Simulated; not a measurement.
# F6CoTi, PBE: a self-consistent calculation at fixed positions

Program: an electronic-structure code (development build), plane waves with its own PAW datasets. The cell is a known structure type with other elements put in, at an estimated volume. It was generated, and needn't be a real material.

## Input

Lengths are in Å, energies in eV and positions fractional. Keys for the starting density, mixing and convergence are left out.

```yaml
crystal:
  lattice:
    - [2.41470226, 4.18238116, 0.0]
    - [-2.41470226, 4.18238116, 0.0]
    - [0.0, -2.78825378, 4.35745225]
  atoms:
    - { symbol: F, position: [0.244, 0.624, 0.775] }
    - { symbol: F, position: [0.907, 0.244, 0.775] }
    - { symbol: F, position: [0.624, 0.907, 0.775] }
    - { symbol: F, position: [0.756, 0.376, 0.225] }
    - { symbol: F, position: [0.093, 0.756, 0.225] }
    - { symbol: F, position: [0.376, 0.093, 0.225] }
    - { symbol: Co, position: [0.5, 0.5, 0.5], spin: 3, spin_axis: [0.0, -0.53898, 0.84232] }
    - { symbol: Ti, position: [0.0, 0.0, 0.0], spin: -1, spin_axis: [0.0, -0.53898, 0.84232] }
kpoints:
  mp_grid: { grid: [5, 5, 4], shift: [0.5, 0.5, 0.0] }
magnetization:
  noncollinear: true
  spin_orbit: false
scf:
  occupations: { method: fermi_dirac }
hamiltonian:
  pseudopotentials: { kind: paw }
  xc: pbe
basis:
  ecutwfc: 420
```

## Result

- Free energy: -12480.4414 eV per cell, -1560.0552 eV per atom (its zero depends on the PAW datasets)
- Energy extrapolated to zero smearing: -12480.3490 eV per cell
- Valence electrons: 71
- k-points at the start of the run: 51
- Spin: spinor wavefunctions
- Total spin moment of the cell: about (0.0, -1.6, 2.5) μB

Electrons near each atom are the smooth valence density's integral over a sphere (radii in Å: F 0.96, Co 1.39, Ti 1.40). The spheres may overlap, only waves up to 11 Å⁻¹ are summed, and the values aren't ionic charges. The spin moments are the program's own, under a smooth weight round each atom that overlaps its neighbours', so an atom can show some of a neighbour's spin and they needn't add up to the total.

| Atom | Electrons | Spin moment (x, y, z), μB |
|---|---|---|
| F 1 | 6.79 | 0.00, -0.07, 0.11 |
| F 2 | 6.79 | 0.00, -0.07, 0.11 |
| F 3 | 6.79 | 0.00, -0.07, 0.11 |
| F 4 | 6.79 | 0.00, -0.07, 0.11 |
| F 5 | 6.79 | 0.00, -0.07, 0.11 |
| F 6 | 6.79 | 0.00, -0.07, 0.11 |
| Co 7 | 16.57 | 0.00, -1.40, 2.18 |
| Ti 8 | 13.65 | 0.00, -0.02, 0.03 |

Long-wave Fourier components of the smooth valence density, as its integral over the cell times exp(-iG·r), in electrons:

| h k l | d, Å | Re | Im |
|---|---|---|---|
| 0 0 1 | 4.357 | 0.55 | 0.00 |
| 0 1 0 | 3.983 | -3.38 | 0.00 |
| 1 0 0 | 3.983 | -3.38 | 0.00 |
| 1 1 -1 | 3.983 | -3.38 | 0.00 |
| 0 1 -1 | 3.523 | 24.4 | 0.00 |
| 1 0 -1 | 3.523 | 24.4 | 0.00 |
| 1 1 0 | 3.523 | 24.4 | 0.00 |
| 0 1 1 | 2.575 | 15.5 | 0.00 |
| 1 0 1 | 2.575 | 15.5 | 0.00 |
| 1 1 -2 | 2.575 | 15.5 | 0.00 |
| 1 2 -1 | 2.415 | 3.14 | 0.00 |
| 1 -1 0 | 2.415 | 3.14 | 0.00 |
| 2 1 -1 | 2.415 | 3.14 | 0.00 |
| 0 1 -2 | 2.217 | -5.67 | 0.00 |

A later search on this cell and these settings reached a state 5.6 meV per atom lower, so the state above isn't the ground state.
